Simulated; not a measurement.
# Pa, a composed functional with spin-orbit coupling: a self-consistent calculation at fixed positions

Program: an electronic-structure code (development build), plane waves with its own PAW datasets. The cell is a known structure type with other elements put in, at an estimated volume. It was generated, and needn't be a real material.

## Input

Lengths are in Å, energies in eV and positions fractional. Keys for the starting density, mixing and convergence are left out.

```yaml
crystal:
  lattice:
    - [0.0, 2.308861, 2.308861]
    - [2.308861, 0.0, 2.308861]
    - [2.308861, 2.308861, 0.0]
  atoms:
    - { symbol: Pa, position: [0.0, 0.0, 0.0] }
kpoints:
  mp_grid: { grid: [4, 4, 4], shift: [0, 0, 0] }
magnetization:
  noncollinear: true
  spin_orbit: true
scf:
  occupations: { method: fermi_dirac }
hamiltonian:
  pseudopotentials: { kind: paw_fr }
  xc:
    exchange: pbe
    correlation: pbe
    exx: { coeff: 0.275, omega: 0.267 }
basis:
  ecutwfc: 420
```

## Result

The hybrid ran on the mesh above. Its free energy and density were then corrected to a 7×7×7 mesh, by adding the change that a PBE run showed between the two meshes.

- Free energy: -13680.1160 eV per cell, -13680.1160 eV per atom (its zero depends on the PAW datasets)
- Valence electrons: 13
- k-points at the start of the run: 8
- Spin: spinor wavefunctions, with every site's spin moment under 0.01 μB

Electrons near each atom are the smooth valence density's integral over a sphere (radii in Å: Pa 1.40). The spheres may overlap, only waves up to 11 Å⁻¹ are summed, and the values aren't ionic charges.

| Atom | Electrons |
|---|---|
| Pa 1 | 9.88 |

Long-wave Fourier components of the smooth valence density, as its integral over the cell times exp(-iG·r), in electrons:

| h k l | d, Å | Re | Im |
|---|---|---|---|
| 0 0 1 | 2.666 | 3.55 | 0.00 |
| 0 1 0 | 2.666 | 3.55 | 0.00 |
| 1 0 0 | 2.666 | 3.55 | 0.00 |
| 1 1 1 | 2.666 | 3.55 | 0.00 |
| 0 1 1 | 2.309 | 2.43 | 0.00 |
| 1 0 1 | 2.309 | 2.43 | 0.00 |
| 1 1 0 | 2.309 | 2.43 | 0.00 |
| 0 1 -1 | 1.633 | 0.61 | 0.00 |
| 1 0 -1 | 1.633 | 0.61 | 0.00 |
| 1 1 2 | 1.633 | 0.61 | 0.00 |
| 1 -1 0 | 1.633 | 0.61 | 0.00 |
| 1 2 1 | 1.633 | 0.61 | 0.00 |
| 2 1 1 | 1.633 | 0.61 | 0.00 |
| 0 0 2 | 1.333 | -0.12 | 0.00 |

This state isn't known to be the ground state.
